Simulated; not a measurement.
# Lu4Se8Ga, PBE: a self-consistent calculation at fixed positions

Program: an electronic-structure code (development build), plane waves with its own PAW datasets. The cell is a known structure type with other elements put in, then strained and with its atoms displaced. It was generated, and needn't be a real material.

## Input

Lengths are in Å, energies in eV and positions fractional. Keys for the starting density, mixing and convergence are left out.

```yaml
crystal:
  lattice:
    - [-0.061998, 5.422637, 5.446989]
    - [5.190331, 0.116161, 5.268831]
    - [5.309601, 5.363749, -0.00311]
  atoms:
    - { symbol: Lu, position: [0.582802, 0.606231, 0.607671] }
    - { symbol: Lu, position: [0.170343, 0.595341, 0.598445] }
    - { symbol: Lu, position: [0.608209, 0.6135, 0.185363] }
    - { symbol: Lu, position: [0.603039, 0.186192, 0.608359] }
    - { symbol: Se, position: [0.874466, 0.869675, 0.878471] }
    - { symbol: Se, position: [0.432682, 0.844506, 0.87085] }
    - { symbol: Se, position: [0.871445, 0.866106, 0.406317] }
    - { symbol: Se, position: [0.863432, 0.416555, 0.865435] }
    - { symbol: Se, position: [0.363903, 0.390051, 0.33042] }
    - { symbol: Se, position: [0.938119, 0.350231, 0.369779] }
    - { symbol: Se, position: [0.342582, 0.355581, 0.933638] }
    - { symbol: Se, position: [0.362876, 0.916699, 0.364759] }
    - { symbol: Ga, position: [0.999045, 0.988804, 0.023418] }
kpoints:
  mp_grid: { grid: [3, 3, 3], shift: [0.5, 0.0, 0.0] }
magnetization:
  spin_polarized: false
scf:
  occupations: { method: fermi_dirac }
  lower_state_search: "off"
hamiltonian:
  pseudopotentials: { kind: paw }
  xc: pbe
basis:
  ecutwfc: 420
```

## Result

- Free energy: -106478.8012 eV per cell, -8190.6770 eV per atom (its zero depends on the PAW datasets)
- Energy extrapolated to zero smearing: -106478.7171 eV per cell
- Valence electrons: 241
- k-points at the start of the run: 14
- Spin: not polarised

Electrons near each atom are the smooth valence density's integral over a sphere (radii in Å: Lu 1.40, Se 1.40, Ga 1.40). The spheres may overlap, only waves up to 11 Å⁻¹ are summed, and the values aren't ionic charges.

| Atom | Electrons |
|---|---|
| Lu 1 | 23.12 |
| Lu 2 | 23.13 |
| Lu 3 | 23.17 |
| Lu 4 | 23.02 |
| Se 5 | 15.10 |
| Se 6 | 15.13 |
| Se 7 | 15.19 |
| Se 8 | 15.14 |
| Se 9 | 15.18 |
| Se 10 | 15.06 |
| Se 11 | 15.11 |
| Se 12 | 15.23 |
| Ga 13 | 11.98 |

Long-wave Fourier components of the smooth valence density, as its integral over the cell times exp(-iG·r), in electrons:

| h k l | d, Å | Re | Im |
|---|---|---|---|
| 1 0 0 | 6.262 | -29.5 | 16.4 |
| 0 0 1 | 6.173 | -28.0 | 13.8 |
| 1 1 1 | 6.166 | -31.4 | -19.4 |
| 0 1 0 | 5.990 | -33.5 | 22.2 |
| 1 1 0 | 5.355 | 14.0 | 2.24 |
| 1 0 1 | 5.333 | 10.0 | 0.67 |
| 0 1 1 | 5.278 | 16.8 | -0.56 |
| 2 1 1 | 3.843 | 19.8 | -3.24 |
| 1 0 -1 | 3.825 | 17.8 | 3.11 |
| 1 1 2 | 3.773 | 18.6 | -1.33 |
| 1 -1 0 | 3.730 | 19.1 | 9.08 |
| 0 1 -1 | 3.718 | 15.7 | 1.96 |
| 1 2 1 | 3.696 | 17.0 | 7.85 |
| 2 1 0 | 3.281 | 24.1 | 34.3 |

This state isn't known to be the ground state.
